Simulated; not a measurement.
# SnTl2Cl6, r2SCAN: a self-consistent calculation at fixed positions

Program: an electronic-structure code (development build), plane waves with its own PAW datasets. The cell is a slab in vacuum. It was generated, and needn't be a real material.

## Input

Lengths are in Å, energies in eV and positions fractional. Keys for the starting density, mixing and convergence are left out.

```yaml
crystal:
  lattice:
    - [7.255923, 0.0, 0.0]
    - [3.560946, -6.282669, 0.0]
    - [0.0, 0.0, 21.88572585]
  atoms:
    - { symbol: Sn, position: [0.03425, 0.025201, 0.388381] }
    - { symbol: Tl, position: [0.320399, 0.455706, 0.46644159] }
    - { symbol: Tl, position: [0.064896, 0.029254, 0.5956827] }
    - { symbol: Cl, position: [0.335389, 0.908143, 0.46697167] }
    - { symbol: Cl, position: [0.846945, 0.366399, 0.47078685] }
    - { symbol: Cl, position: [0.05195, 0.513465, 0.61161901] }
    - { symbol: Cl, position: [0.585302, 0.04088, 0.6009969] }
    - { symbol: Cl, position: [0.563628, 0.48005, 0.59589033] }
    - { symbol: Cl, position: [0.814258, 0.849153, 0.46244788] }
kpoints:
  mp_grid: { grid: [3, 3, 1], shift: [0.5, 0.0, 0.0] }
magnetization:
  spin_polarized: false
scf:
  occupations: { method: fermi_dirac }
  lower_state_search: "off"
hamiltonian:
  pseudopotentials: { kind: paw }
  xc: r2scan
efield:
  axis: 3
  dipole_correction: true
basis:
  ecutwfc: 500
```

## Result

- Free energy: -35461.0892 eV per cell, -3940.1210 eV per atom (its zero depends on the PAW datasets)
- Energy extrapolated to zero smearing: -35460.9312 eV per cell
- Valence electrons: 82
- k-points at the start of the run: 5
- Spin: not polarised

Electrons near each atom are the smooth valence density's integral over a sphere (radii in Å: Sn 1.40, Tl 1.40, Cl 1.28). The spheres may overlap, only waves up to 11 Å⁻¹ are summed, and the values aren't ionic charges.

| Atom | Electrons |
|---|---|
| Sn 1 | 11.89 |
| Tl 2 | 11.06 |
| Tl 3 | 11.06 |
| Cl 4 | 6.15 |
| Cl 5 | 6.10 |
| Cl 6 | 5.97 |
| Cl 7 | 5.93 |
| Cl 8 | 5.95 |
| Cl 9 | 6.07 |

Long-wave Fourier components of the smooth valence density, as its integral over the cell times exp(-iG·r), in electrons:

| h k l | d, Å | Re | Im |
|---|---|---|---|
| 0 0 1 | 21.886 | -70.5 | 3.98 |
| 0 0 2 | 10.943 | 41.7 | -4.48 |
| 0 0 3 | 7.295 | -8.93 | -0.08 |
| 1 0 0 | 6.312 | 14.7 | -7.60 |
| 0 1 0 | 6.283 | 10.2 | -4.81 |
| 1 1 0 | 6.254 | 16.2 | -1.31 |
| 1 0 1 | 6.065 | -12.7 | 2.73 |
| 1 0 -1 | 6.065 | -8.82 | 10.6 |
| 0 1 1 | 6.039 | -5.68 | -0.58 |
| 0 1 -1 | 6.039 | -8.34 | 8.10 |
| 1 1 1 | 6.014 | -14.5 | -4.21 |
| 1 1 -1 | 6.014 | -11.5 | 5.26 |
| 0 0 4 | 5.471 | -14.3 | 8.54 |
| 1 0 2 | 5.468 | 4.49 | 1.20 |

This state isn't known to be the ground state.
